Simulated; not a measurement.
# BiCsF6Li, PBE: a self-consistent calculation at fixed positions

Program: an electronic-structure code (development build), plane waves with its own PAW datasets. The cell is a crystal's, with a point defect. It was generated, and needn't be a real material.

## Input

Lengths are in Å, energies in eV and positions fractional. Keys for the starting density, mixing and convergence are left out.

```yaml
crystal:
  lattice:
    - [3.960997, 2.346918, 2.694349]
    - [-3.958697, 2.308594, 2.723421]
    - [-0.03204, -4.607622, 2.668333]
  atoms:
    - { symbol: Bi, position: [0.031937, 0.988357, 0.010056] }
    - { symbol: Cs, position: [0.517565, 0.472156, 0.509254] }
    - { symbol: F, position: [0.713953, 0.779423, 0.114086] }
    - { symbol: F, position: [0.10352, 0.709851, 0.800869] }
    - { symbol: F, position: [0.736843, 0.105486, 0.686355] }
    - { symbol: F, position: [0.285992, 0.162716, 0.869464] }
    - { symbol: F, position: [0.891931, 0.322412, 0.253067] }
    - { symbol: F, position: [0.223342, 0.924436, 0.280253] }
    - { symbol: Li, position: [0.48982, 0.939256, 0.015203] }
kpoints:
  mp_grid: { grid: [4, 4, 4], shift: [0.5, 0.0, 0.0] }
magnetization:
  spin_polarized: false
scf:
  occupations: { method: fermi_dirac }
  lower_state_search: "off"
hamiltonian:
  pseudopotentials: { kind: paw }
  xc: pbe
basis:
  ecutwfc: 420
```

## Result

- Free energy: -23122.0082 eV per cell, -2569.1120 eV per atom (its zero depends on the PAW datasets)
- Energy extrapolated to zero smearing: -23121.9454 eV per cell
- Valence electrons: 69
- k-points at the start of the run: 32
- Spin: not polarised

Electrons near each atom are the smooth valence density's integral over a sphere (radii in Å: Bi 1.40, Cs 1.40, F 0.96, Li 1.40). The spheres may overlap, only waves up to 11 Å⁻¹ are summed, and the values aren't ionic charges.

| Atom | Electrons |
|---|---|
| Bi 1 | 14.14 |
| Cs 2 | 6.73 |
| F 3 | 6.76 |
| F 4 | 6.81 |
| F 5 | 6.65 |
| F 6 | 6.84 |
| F 7 | 6.64 |
| F 8 | 6.91 |
| Li 9 | 4.50 |

Long-wave Fourier components of the smooth valence density, as its integral over the cell times exp(-iG·r), in electrons:

| h k l | d, Å | Re | Im |
|---|---|---|---|
| 0 1 0 | 5.258 | 18.7 | 0.79 |
| 1 0 0 | 5.250 | 10.9 | -1.27 |
| 0 0 1 | 5.233 | 15.2 | -0.82 |
| 1 0 -1 | 4.010 | 7.75 | -2.15 |
| 0 1 -1 | 3.976 | 12.9 | 5.20 |
| 1 -1 0 | 3.960 | 5.46 | -7.43 |
| 1 1 0 | 3.511 | 9.98 | -3.96 |
| 0 1 1 | 3.490 | 17.2 | 6.78 |
| 1 0 1 | 3.463 | 13.9 | -6.46 |
| 1 1 -1 | 3.200 | 12.4 | -2.81 |
| 1 -1 -1 | 3.176 | 9.12 | -1.91 |
| 1 -1 1 | 3.139 | 11.1 | -4.99 |
| 1 1 1 | 2.695 | -22.0 | -2.40 |
| 0 2 0 | 2.629 | -0.33 | 1.00 |

This state isn't known to be the ground state.
